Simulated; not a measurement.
# Ba2Tb2F12, PBE: a self-consistent calculation at fixed positions

Program: an electronic-structure code (development build), plane waves with its own PAW datasets. The cell matches entry 2006096 of the Crystallography Open Database, at 1.004 times its volume per atom.

## Input

Lengths are in Å, energies in eV and positions fractional. Keys for the starting density, mixing and convergence are left out.

```yaml
crystal:
  lattice:
    - [3.88622, 5.764985, 0.0]
    - [3.88622, -5.764985, 0.0]
    - [0.0, 0.0, -5.531541]
  atoms:
    - { symbol: Ba, position: [0.25, 0.75, 0.55642] }
    - { symbol: Ba, position: [0.75, 0.25, 0.44358] }
    - { symbol: Tb, position: [0.25, 0.25, 0.0] }
    - { symbol: Tb, position: [0.75, 0.75, 0.0] }
    - { symbol: F, position: [0.43, 0.57, 0.8443] }
    - { symbol: F, position: [0.07, 0.93, 0.8443] }
    - { symbol: F, position: [0.57, 0.43, 0.1557] }
    - { symbol: F, position: [0.93, 0.07, 0.1557] }
    - { symbol: F, position: [0.6779, 0.9341, 0.7459] }
    - { symbol: F, position: [0.8221, 0.5659, 0.7459] }
    - { symbol: F, position: [0.9341, 0.6779, 0.2541] }
    - { symbol: F, position: [0.5659, 0.8221, 0.2541] }
    - { symbol: F, position: [0.3221, 0.0659, 0.2541] }
    - { symbol: F, position: [0.1779, 0.4341, 0.2541] }
    - { symbol: F, position: [0.0659, 0.3221, 0.7459] }
    - { symbol: F, position: [0.4341, 0.1779, 0.7459] }
kpoints:
  mp_grid: { grid: [3, 3, 3], shift: [0.5, 0.5, 0.5] }
magnetization:
  spin_polarized: false
scf:
  occupations: { method: fermi_dirac }
  lower_state_search: "off"
hamiltonian:
  pseudopotentials: { kind: paw }
  xc: pbe
basis:
  ecutwfc: 420
```

## Result

- Free energy: -41497.9643 eV per cell, -2593.6228 eV per atom (its zero depends on the PAW datasets)
- Energy extrapolated to zero smearing: -41497.1712 eV per cell
- Valence electrons: 142
- k-points at the start of the run: 8
- Spin: not polarised

Electrons near each atom are the smooth valence density's integral over a sphere (radii in Å: Ba 1.40, Tb 1.40, F 0.96). The spheres may overlap, only waves up to 11 Å⁻¹ are summed, and the values aren't ionic charges.

| Atom | Electrons |
|---|---|
| Ba 1 | 7.35 |
| Ba 2 | 7.35 |
| Tb 3 | 17.13 |
| Tb 4 | 17.13 |
| F 5 | 6.72 |
| F 6 | 6.72 |
| F 7 | 6.72 |
| F 8 | 6.72 |
| F 9 | 6.70 |
| F 10 | 6.70 |
| F 11 | 6.70 |
| F 12 | 6.70 |
| F 13 | 6.70 |
| F 14 | 6.70 |
| F 15 | 6.70 |
| F 16 | 6.70 |

Long-wave Fourier components of the smooth valence density, as its integral over the cell times exp(-iG·r), in electrons:

| h k l | d, Å | Re | Im |
|---|---|---|---|
| 1 -1 0 | 5.765 | 32.6 | 0.00 |
| 0 0 1 | 5.532 | 31.9 | 0.00 |
| 0 1 1 | 4.197 | -0.20 | 0.00 |
| 0 1 -1 | 4.197 | 0.20 | 0.00 |
| 1 0 1 | 4.197 | 0.20 | 0.00 |
| 1 0 -1 | 4.197 | -0.20 | 0.00 |
| 1 -1 1 | 3.991 | 45.9 | 0.00 |
| 1 -1 -1 | 3.991 | 45.9 | 0.00 |
| 1 1 0 | 3.886 | -29.8 | 0.00 |
| 0 2 0 | 3.222 | -16.1 | 0.00 |
| 2 0 0 | 3.222 | -16.1 | 0.00 |
| 1 1 1 | 3.180 | -17.6 | 0.00 |
| 1 1 -1 | 3.180 | -17.6 | 0.00 |
| 1 -2 1 | 2.924 | 5.20 | 0.00 |

This state isn't known to be the ground state.
